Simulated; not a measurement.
# La4CuErO8, r2SCAN: a self-consistent calculation at fixed positions

Program: an electronic-structure code (development build), plane waves with its own PAW datasets. The cell is a known structure type with other elements put in, at an estimated volume. It was generated, and needn't be a real material.

## Input

Lengths are in Å, energies in eV and positions fractional. Keys for the starting density, mixing and convergence are left out.

```yaml
crystal:
  lattice:
    - [-5.336995, 0.0, 0.0]
    - [0.0, -5.336284, 0.0]
    - [0.0, 2.668142, 6.683769]
  atoms:
    - { symbol: La, position: [0.0, 0.3622, 0.7244] }
    - { symbol: La, position: [0.0, 0.6378, 0.2756] }
    - { symbol: La, position: [0.5, 0.8622, 0.7244] }
    - { symbol: La, position: [0.5, 0.1378, 0.2756] }
    - { symbol: Cu, position: [0.0, 0.0, 0.0] }
    - { symbol: Er, position: [0.5, 0.5, 0.0] }
    - { symbol: O, position: [0.752, 0.767, 0.0] }
    - { symbol: O, position: [0.248, 0.233, 0.0] }
    - { symbol: O, position: [0.752, 0.233, 0.0] }
    - { symbol: O, position: [0.248, 0.767, 0.0] }
    - { symbol: O, position: [0.0, 0.1808, 0.3616] }
    - { symbol: O, position: [0.0, 0.8192, 0.6384] }
    - { symbol: O, position: [0.5, 0.6808, 0.3616] }
    - { symbol: O, position: [0.5, 0.3192, 0.6384] }
kpoints:
  mp_grid: { grid: [4, 4, 3], shift: [0.0, 0.5, 0.5] }
magnetization:
  spin_polarized: false
scf:
  occupations: { method: cold, width: 0.2016 }
  lower_state_search: standard
hamiltonian:
  pseudopotentials: { kind: paw }
  xc: r2scan
basis:
  ecutwfc: 500
```

## Result

- Free energy: -48354.9946 eV per cell, -3453.9282 eV per atom (its zero depends on the PAW datasets)
- Energy extrapolated to zero smearing: -48355.0041 eV per cell
- Valence electrons: 133
- k-points at the start of the run: 18
- Spin: not polarised

Electrons near each atom are the smooth valence density's integral over a sphere (radii in Å: La 1.40, Cu 1.40, Er 1.40, O 0.95). The spheres may overlap, only waves up to 11 Å⁻¹ are summed, and the values aren't ionic charges.

| Atom | Electrons |
|---|---|
| La 1 | 8.20 |
| La 2 | 8.20 |
| La 3 | 8.19 |
| La 4 | 8.19 |
| Cu 5 | 20.35 |
| Er 6 | 21.39 |
| O 7 | 5.88 |
| O 8 | 5.88 |
| O 9 | 5.88 |
| O 10 | 5.88 |
| O 11 | 5.63 |
| O 12 | 5.63 |
| O 13 | 5.67 |
| O 14 | 5.67 |

Long-wave Fourier components of the smooth valence density, as its integral over the cell times exp(-iG·r), in electrons:

| h k l | d, Å | Re | Im |
|---|---|---|---|
| 0 0 1 | 6.684 | 40.2 | 0.00 |
| 1 0 0 | 5.337 | -1.31 | 0.00 |
| 0 1 0 | 4.956 | 0.91 | 0.00 |
| 0 1 -1 | 4.956 | 0.91 | 0.00 |
| 1 0 1 | 4.170 | -0.86 | 0.00 |
| 1 0 -1 | 4.170 | -0.86 | 0.00 |
| 1 1 0 | 3.632 | 26.8 | 0.00 |
| 1 1 -1 | 3.632 | 26.8 | 0.00 |
| 1 -1 0 | 3.632 | 26.8 | 0.00 |
| 1 -1 1 | 3.632 | 26.8 | 0.00 |
| 0 1 1 | 3.420 | 1.48 | 0.00 |
| 0 1 -2 | 3.420 | 1.48 | 0.00 |
| 0 0 2 | 3.342 | 29.0 | 0.00 |
| 1 1 1 | 2.880 | 24.2 | 0.00 |

This state isn't known to be the ground state.
